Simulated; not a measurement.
# TmH3, LDA: a self-consistent calculation at fixed positions

Program: an electronic-structure code (development build), plane waves with its own PAW datasets. The system is an isolated atom, molecule or cluster in a periodic box.

## Input

Lengths are in Å, energies in eV and positions fractional. Keys for the starting density, mixing and convergence are left out.

```yaml
crystal:
  lattice:
    - [14.6385, 0.0, 0.0]
    - [0.0, 14.460143, 0.0]
    - [0.0, 0.0, 13.817657]
  atoms:
    - { symbol: Tm, position: [0.478704962, 0.507799133, 0.514417253], spin: 2 }
    - { symbol: H, position: [0.428054801, 0.607874626, 0.410358224] }
    - { symbol: H, position: [0.387347682, 0.392125374, 0.560284619] }
    - { symbol: H, position: [0.612652318, 0.526141324, 0.589641776] }
kpoints:
  mp_grid: { grid: [1, 1, 1], shift: [0.0, 0.0, 0.0] }
magnetization:
  spin_polarized: true
scf:
  occupations: { method: gaussian, width: 0.0214 }
hamiltonian:
  pseudopotentials: { kind: paw }
  xc: lda
basis:
  ecutwfc: 420
```

## Result

- Free energy: -12724.8086 eV per cell, -3181.2022 eV per atom (its zero depends on the PAW datasets)
- Energy extrapolated to zero smearing: -12724.8007 eV per cell
- Valence electrons: 26
- k-points at the start of the run: 1
- Spin: collinear
- Total spin moment of the cell: about 2.0 μB

Electrons near each atom are the smooth valence density's integral over a sphere (radii in Å: Tm 1.40, H 0.66). The spheres may overlap, only waves up to 11 Å⁻¹ are summed, and the values aren't ionic charges. The spin moments are the program's own, from other spheres that don't overlap.

| Atom | Electrons | Spin moment, μB |
|---|---|---|
| Tm 1 | 20.68 | 1.39 |
| H 2 | 0.57 | 0.12 |
| H 3 | 0.55 | 0.14 |
| H 4 | 0.55 | 0.14 |

Long-wave Fourier components of the smooth valence density, as its integral over the cell times exp(-iG·r), in electrons:

| h k l | d, Å | Re | Im |
|---|---|---|---|
| 1 0 0 | 14.639 | -24.6 | -3.46 |
| 0 1 0 | 14.460 | -24.9 | 1.28 |
| 0 0 1 | 13.818 | -24.9 | 2.43 |
| 1 1 0 | 10.287 | 23.4 | 1.79 |
| 1 -1 0 | 10.287 | 23.8 | 4.41 |
| 1 0 1 | 10.048 | 23.4 | 1.19 |
| 1 0 -1 | 10.048 | 23.8 | 5.53 |
| 0 1 1 | 9.990 | 24.4 | -3.58 |
| 0 1 -1 | 9.990 | 23.3 | 1.27 |
| 1 1 1 | 8.252 | -22.8 | -0.10 |
| 1 1 -1 | 8.252 | -22.3 | -3.61 |
| 1 -1 1 | 8.252 | -22.3 | -1.63 |
| 1 -1 -1 | 8.252 | -23.5 | -6.84 |
| 2 0 0 | 7.319 | 21.0 | 6.38 |

This state isn't known to be the ground state.
